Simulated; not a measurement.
# Ru4Ho2, BLYP +U with spin-orbit coupling: a self-consistent calculation at fixed positions

Program: an electronic-structure code (development build), plane waves with its own PAW datasets. The cell is a known structure type with other elements put in, at an estimated volume. It was generated, and needn't be a real material.

## Input

Lengths are in Å, energies in eV and positions fractional. Keys for the starting density, mixing and convergence are left out.

```yaml
crystal:
  lattice:
    - [0.0, 3.71251, 3.71251]
    - [3.71251, 0.0, 3.71251]
    - [3.71251, 3.71251, 0.0]
  atoms:
    - { symbol: Ru, position: [0.625, 0.625, 0.625] }
    - { symbol: Ru, position: [0.125, 0.625, 0.625] }
    - { symbol: Ru, position: [0.625, 0.625, 0.125] }
    - { symbol: Ru, position: [0.625, 0.125, 0.625] }
    - { symbol: Ho, position: [0.0, 0.0, 0.0] }
    - { symbol: Ho, position: [0.25, 0.25, 0.25] }
kpoints:
  mp_grid: { grid: [4, 4, 4], shift: [0.0, 0.0, 0.0] }
magnetization:
  noncollinear: true
  spin_orbit: true
scf:
  occupations: { method: fermi_dirac }
hamiltonian:
  pseudopotentials: { kind: paw_fr }
  xc: blyp
  hubbard:
    projectors: all-electron-ortho-atomic
    sites: [{ species: Ru, l: d, u_eff: 1.31 }]
basis:
  ecutwfc: 420
```

## Result

- Free energy: -46279.0492 eV per cell, -7713.1749 eV per atom (its zero depends on the PAW datasets)
- Energy extrapolated to zero smearing: -46278.5196 eV per cell
- Valence electrons: 106
- k-points at the start of the run: 8
- Spin: spinor wavefunctions, with every site's spin moment under 0.01 μB

Electrons near each atom are the smooth valence density's integral over a sphere (radii in Å: Ru 1.40, Ho 1.40). The spheres may overlap, only waves up to 11 Å⁻¹ are summed, and the values aren't ionic charges.

| Atom | Electrons |
|---|---|
| Ru 1 | 15.40 |
| Ru 2 | 15.40 |
| Ru 3 | 15.40 |
| Ru 4 | 15.40 |
| Ho 5 | 19.10 |
| Ho 6 | 19.10 |

Eigenvalues of the Hubbard occupation matrices (spin and orbital together):

- Ru 1 4d: 0.66 0.66 0.67 0.67 0.76 0.76 0.78 0.78 0.80 0.80
- Ru 2 4d: 0.66 0.66 0.67 0.67 0.76 0.76 0.78 0.78 0.80 0.80
- Ru 3 4d: 0.66 0.66 0.67 0.67 0.76 0.76 0.78 0.78 0.80 0.80
- Ru 4 4d: 0.66 0.66 0.67 0.67 0.76 0.76 0.78 0.78 0.80 0.80

Long-wave Fourier components of the smooth valence density, as the integral over the cell of the density times exp(-iG·r), in electrons:

| h k l | d, Å | Re | Im |
|---|---|---|---|
| 1 1 1 | 4.287 | -0.99 | -0.99 |
| 0 0 1 | 4.287 | -0.99 | 0.99 |
| 0 1 0 | 4.287 | -0.99 | 0.99 |
| 1 0 0 | 4.287 | -0.99 | 0.99 |
| 1 2 1 | 2.625 | 24.4 | 0.00 |
| 2 1 1 | 2.625 | 24.4 | 0.00 |
| 0 1 -1 | 2.625 | 24.4 | 0.00 |
| 1 0 -1 | 2.625 | 24.4 | 0.00 |
| 1 1 2 | 2.625 | 24.4 | 0.00 |
| 1 -1 0 | 2.625 | 24.4 | 0.00 |
| 0 1 2 | 2.239 | 20.4 | 20.4 |
| 0 2 1 | 2.239 | 20.4 | 20.4 |
| 1 0 2 | 2.239 | 20.4 | 20.4 |
| 1 1 -1 | 2.239 | 20.4 | -20.4 |

A later search on this cell and these settings reached a lower state, so the state above isn't the ground state. An open f shell has many self-consistent states, and a run often ends in a higher one.
